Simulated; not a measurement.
# MoBr2O2, PBEsol: a self-consistent calculation at fixed positions

Program: an electronic-structure code (development build), plane waves with its own PAW datasets. The cell is a known structure type with other elements put in, at an estimated volume. It was generated, and needn't be a real material.

## Input

Lengths are in Å, energies in eV and positions fractional. Keys for the starting density, mixing and convergence are left out.

```yaml
crystal:
  lattice:
    - [0.0, 3.59386, 0.0]
    - [3.449826, 0.0, 0.0]
    - [1.724913, 1.79693, -7.651897]
  atoms:
    - { symbol: Mo, position: [0.0, 0.0, 0.0] }
    - { symbol: Br, position: [0.16072, 0.16072, 0.67856] }
    - { symbol: Br, position: [0.83928, 0.83928, 0.32144] }
    - { symbol: O, position: [0.5, 0.0, 0.0] }
    - { symbol: O, position: [0.0, 0.5, 0.0] }
kpoints:
  mp_grid: { grid: [5, 5, 3], shift: [0.0, 0.5, 0.5] }
magnetization:
  spin_polarized: false
scf:
  occupations: { method: fermi_dirac }
  lower_state_search: "off"
hamiltonian:
  pseudopotentials: { kind: paw }
  xc: pbesol
basis:
  ecutwfc: 420
```

## Result

- Free energy: -11492.0943 eV per cell, -2298.4189 eV per atom (its zero depends on the PAW datasets)
- Energy extrapolated to zero smearing: -11492.0774 eV per cell
- Valence electrons: 40
- k-points at the start of the run: 38
- Spin: not polarised

Electrons near each atom are the smooth valence density's integral over a sphere (radii in Å: Mo 1.40, Br 1.40, O 0.95). The spheres may overlap, only waves up to 11 Å⁻¹ are summed, and the values aren't ionic charges.

| Atom | Electrons |
|---|---|
| Mo 1 | 14.85 |
| Br 2 | 6.04 |
| Br 3 | 6.04 |
| O 4 | 5.90 |
| O 5 | 6.06 |

Long-wave Fourier components of the smooth valence density, as its integral over the cell times exp(-iG·r), in electrons:

| h k l | d, Å | Re | Im |
|---|---|---|---|
| 0 0 1 | 7.652 | 18.6 | 0.00 |
| 0 0 2 | 3.826 | 14.1 | 0.00 |
| 1 0 0 | 3.499 | 12.5 | 0.00 |
| 1 0 1 | 3.499 | 12.5 | 0.00 |
| 0 1 0 | 3.365 | 12.0 | 0.00 |
| 0 1 1 | 3.365 | 12.0 | 0.00 |
| 1 0 2 | 2.938 | 2.01 | 0.00 |
| 1 0 -1 | 2.938 | 2.01 | 0.00 |
| 0 1 2 | 2.858 | 2.06 | 0.00 |
| 0 1 -1 | 2.858 | 2.06 | 0.00 |
| 0 0 3 | 2.551 | 18.0 | 0.00 |
| 1 1 1 | 2.489 | 2.03 | 0.00 |
| 1 -1 0 | 2.489 | 2.03 | 0.00 |
| 1 1 0 | 2.367 | -2.97 | 0.00 |

This state isn't known to be the ground state.
